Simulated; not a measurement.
# Sm2Ru5Ga9, PBE: a self-consistent calculation at fixed positions

Program: an electronic-structure code (development build), plane waves with its own PAW datasets. The cell is disordered. It was generated, and needn't be a real material.

## Input

Lengths are in Å, energies in eV and positions fractional. Keys for the starting density, mixing and convergence are left out.

```yaml
crystal:
  lattice:
    - [6.44154, 0.632951, -0.662312]
    - [-0.30494, 5.849659, 0.020009]
    - [-0.871171, -0.609347, 7.165313]
  atoms:
    - { symbol: Sm, position: [0.712832, 0.100911, 0.472481] }
    - { symbol: Sm, position: [0.027089, 0.794211, 0.773339] }
    - { symbol: Ru, position: [0.097776, 0.355947, 0.488889] }
    - { symbol: Ru, position: [0.363212, 0.047549, 0.663294] }
    - { symbol: Ru, position: [0.528962, 0.548451, 0.365639] }
    - { symbol: Ru, position: [0.915224, 0.976429, 0.130045] }
    - { symbol: Ru, position: [0.687248, 0.626689, 0.927043] }
    - { symbol: Ga, position: [0.685524, 0.202214, 0.882068] }
    - { symbol: Ga, position: [0.381891, 0.621051, 0.650323] }
    - { symbol: Ga, position: [0.880436, 0.683082, 0.348901] }
    - { symbol: Ga, position: [0.969174, 0.395977, 0.131439] }
    - { symbol: Ga, position: [0.502204, 0.85503, 0.142611] }
    - { symbol: Ga, position: [0.283679, 0.536597, 0.049019] }
    - { symbol: Ga, position: [0.280445, 0.071315, 0.306] }
    - { symbol: Ga, position: [0.987866, 0.320836, 0.793296] }
    - { symbol: Ga, position: [0.278925, 0.138881, 0.987712] }
kpoints:
  mp_grid: { grid: [3, 3, 3], shift: [0.5, 0.0, 0.5] }
magnetization:
  spin_polarized: false
scf:
  occupations: { method: fermi_dirac }
  lower_state_search: "off"
hamiltonian:
  pseudopotentials: { kind: paw }
  xc: pbe
basis:
  ecutwfc: 420
```

## Result

- Free energy: -79917.3232 eV per cell, -4994.8327 eV per atom (its zero depends on the PAW datasets)
- Energy extrapolated to zero smearing: -79916.5507 eV per cell
- Valence electrons: 229
- k-points at the start of the run: 14
- Spin: not polarised

Electrons near each atom are the smooth valence density's integral over a sphere (radii in Å: Sm 1.40, Ru 1.40, Ga 1.40). The spheres may overlap, only waves up to 11 Å⁻¹ are summed, and the values aren't ionic charges.

| Atom | Electrons |
|---|---|
| Sm 1 | 13.90 |
| Sm 2 | 13.96 |
| Ru 3 | 15.32 |
| Ru 4 | 15.24 |
| Ru 5 | 15.16 |
| Ru 6 | 15.30 |
| Ru 7 | 15.28 |
| Ga 8 | 12.47 |
| Ga 9 | 12.36 |
| Ga 10 | 12.50 |
| Ga 11 | 12.59 |
| Ga 12 | 12.64 |
| Ga 13 | 12.47 |
| Ga 14 | 12.51 |
| Ga 15 | 12.56 |
| Ga 16 | 12.57 |

Long-wave Fourier components of the smooth valence density, as its integral over the cell times exp(-iG·r), in electrons:

| h k l | d, Å | Re | Im |
|---|---|---|---|
| 0 0 1 | 7.038 | 12.5 | -4.71 |
| 1 0 0 | 6.332 | 5.36 | -5.57 |
| 0 1 0 | 5.839 | -0.47 | -6.04 |
| 1 0 -1 | 5.344 | -0.10 | 5.06 |
| 0 1 -1 | 4.647 | -6.02 | 4.57 |
| 1 1 0 | 4.356 | -16.9 | -18.3 |
| 0 1 1 | 4.355 | 9.01 | 2.23 |
| 1 0 1 | 4.255 | 12.7 | 6.96 |
| 1 -1 0 | 4.232 | 3.65 | 12.6 |
| 1 1 -1 | 4.098 | 6.50 | -17.5 |
| 1 -1 -1 | 3.804 | -3.15 | 15.8 |
| 0 0 2 | 3.519 | 3.80 | 4.48 |
| 1 -1 1 | 3.472 | 11.1 | -17.6 |
| 1 0 -2 | 3.421 | 20.7 | 2.77 |

This state isn't known to be the ground state.
